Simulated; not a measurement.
# Fe, PBE: a self-consistent calculation at fixed positions

Program: an electronic-structure code (development build), plane waves with its own PAW datasets. The system is an isolated atom, molecule or cluster in a periodic box.

## Input

Lengths are in Å, energies in eV and positions fractional. Keys for the starting density, mixing and convergence are left out.

```yaml
crystal:
  lattice:
    - [6.271112, 0.0, 0.0]
    - [0.0, 5.825392, 0.0]
    - [0.0, 0.0, 8.883312]
  atoms:
    - { symbol: Fe, position: [0.056608, 0.810297, 0.072987] }
kpoints:
  mp_grid: { grid: [1, 1, 1], shift: [0.0, 0.0, 0.0] }
magnetization:
  spin_polarized: false
scf:
  occupations: { method: fermi_dirac }
  lower_state_search: "off"
hamiltonian:
  pseudopotentials: { kind: paw }
  xc: pbe
basis:
  ecutwfc: 420
```

## Result

- Free energy: -4473.2794 eV per cell, -4473.2794 eV per atom (its zero depends on the PAW datasets)
- Energy extrapolated to zero smearing: -4472.8991 eV per cell
- Valence electrons: 16
- k-points at the start of the run: 1
- Spin: not polarised

Electrons near each atom are the smooth valence density's integral over a sphere (radii in Å: Fe 1.40). The spheres may overlap, only waves up to 11 Å⁻¹ are summed, and the values aren't ionic charges.

| Atom | Electrons |
|---|---|
| Fe 1 | 14.74 |

Long-wave Fourier components of the smooth valence density, as its integral over the cell times exp(-iG·r), in electrons:

| h k l | d, Å | Re | Im |
|---|---|---|---|
| 0 0 1 | 8.883 | 13.6 | -6.74 |
| 1 0 0 | 6.271 | 13.6 | -5.04 |
| 0 1 0 | 5.825 | 5.27 | 13.2 |
| 1 0 1 | 5.123 | 9.54 | -10.1 |
| 1 0 -1 | 5.123 | 13.8 | 1.43 |
| 0 1 1 | 4.871 | 10.2 | 9.17 |
| 0 1 -1 | 4.871 | -1.09 | 13.7 |
| 0 0 2 | 4.442 | 8.16 | -10.7 |
| 1 1 0 | 4.268 | 8.83 | 9.77 |
| 1 -1 0 | 4.268 | 0.30 | -13.2 |
| 1 1 1 | 3.847 | 11.8 | 4.69 |
| 1 1 -1 | 3.847 | 3.47 | 12.2 |
| 1 -1 1 | 3.847 | -5.37 | -11.5 |
| 1 -1 -1 | 3.847 | 5.89 | -11.3 |

This state isn't known to be the ground state.
